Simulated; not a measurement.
# VSb, PBE: a self-consistent calculation at fixed positions

Program: an electronic-structure code (development build), plane waves with its own PAW datasets. The cell is a known structure type with other elements put in, then strained and with its atoms displaced. It was generated, and needn't be a real material.

## Input

Lengths are in Å, energies in eV and positions fractional. Keys for the starting density, mixing and convergence are left out.

```yaml
crystal:
  lattice:
    - [5.028048, -0.001216, 0.002041]
    - [-0.000632, 2.599851, 0.010852]
    - [0.001114, 0.011399, 2.749072]
  atoms:
    - { symbol: V, position: [0.000266, 0.050833, 0.955337] }
    - { symbol: Sb, position: [0.519688, 0.983753, 0.272186] }
kpoints:
  mp_grid: { grid: [4, 7, 7], shift: [0.0, 0.5, 0.5] }
magnetization:
  spin_polarized: false
scf:
  occupations: { method: fermi_dirac }
  lower_state_search: "off"
hamiltonian:
  pseudopotentials: { kind: paw }
  xc: pbe
basis:
  ecutwfc: 420
```

## Result

- Free energy: -9394.6554 eV per cell, -4697.3277 eV per atom (its zero depends on the PAW datasets)
- Energy extrapolated to zero smearing: -9394.6098 eV per cell
- Valence electrons: 28
- k-points at the start of the run: 99
- Spin: not polarised

Electrons near each atom are the smooth valence density's integral over a sphere (radii in Å: V 1.40, Sb 1.40). The spheres may overlap, only waves up to 11 Å⁻¹ are summed, and the values aren't ionic charges.

| Atom | Electrons |
|---|---|
| V 1 | 12.23 |
| Sb 2 | 13.58 |

Long-wave Fourier components of the smooth valence density, as its integral over the cell times exp(-iG·r), in electrons:

| h k l | d, Å | Re | Im |
|---|---|---|---|
| 1 0 0 | 5.028 | -1.05 | 1.48 |
| 0 0 1 | 2.749 | 6.35 | -6.05 |
| 0 1 0 | 2.600 | 14.8 | -1.52 |
| 2 0 0 | 2.514 | 14.5 | -1.84 |
| 1 0 1 | 2.413 | 8.56 | 8.93 |
| 1 0 -1 | 2.411 | 6.77 | -9.15 |
| 1 -1 0 | 2.310 | -0.45 | 3.63 |
| 1 1 0 | 2.309 | -0.62 | -1.91 |
| 0 1 1 | 1.897 | 5.14 | -5.68 |
| 0 1 -1 | 1.881 | 3.10 | 2.28 |
| 2 0 1 | 1.856 | 3.03 | -3.46 |
| 2 0 -1 | 1.855 | 5.57 | 3.78 |
| 2 -1 0 | 1.808 | 9.59 | -0.19 |
| 2 1 0 | 1.807 | 9.83 | -2.34 |

This state isn't known to be the ground state.
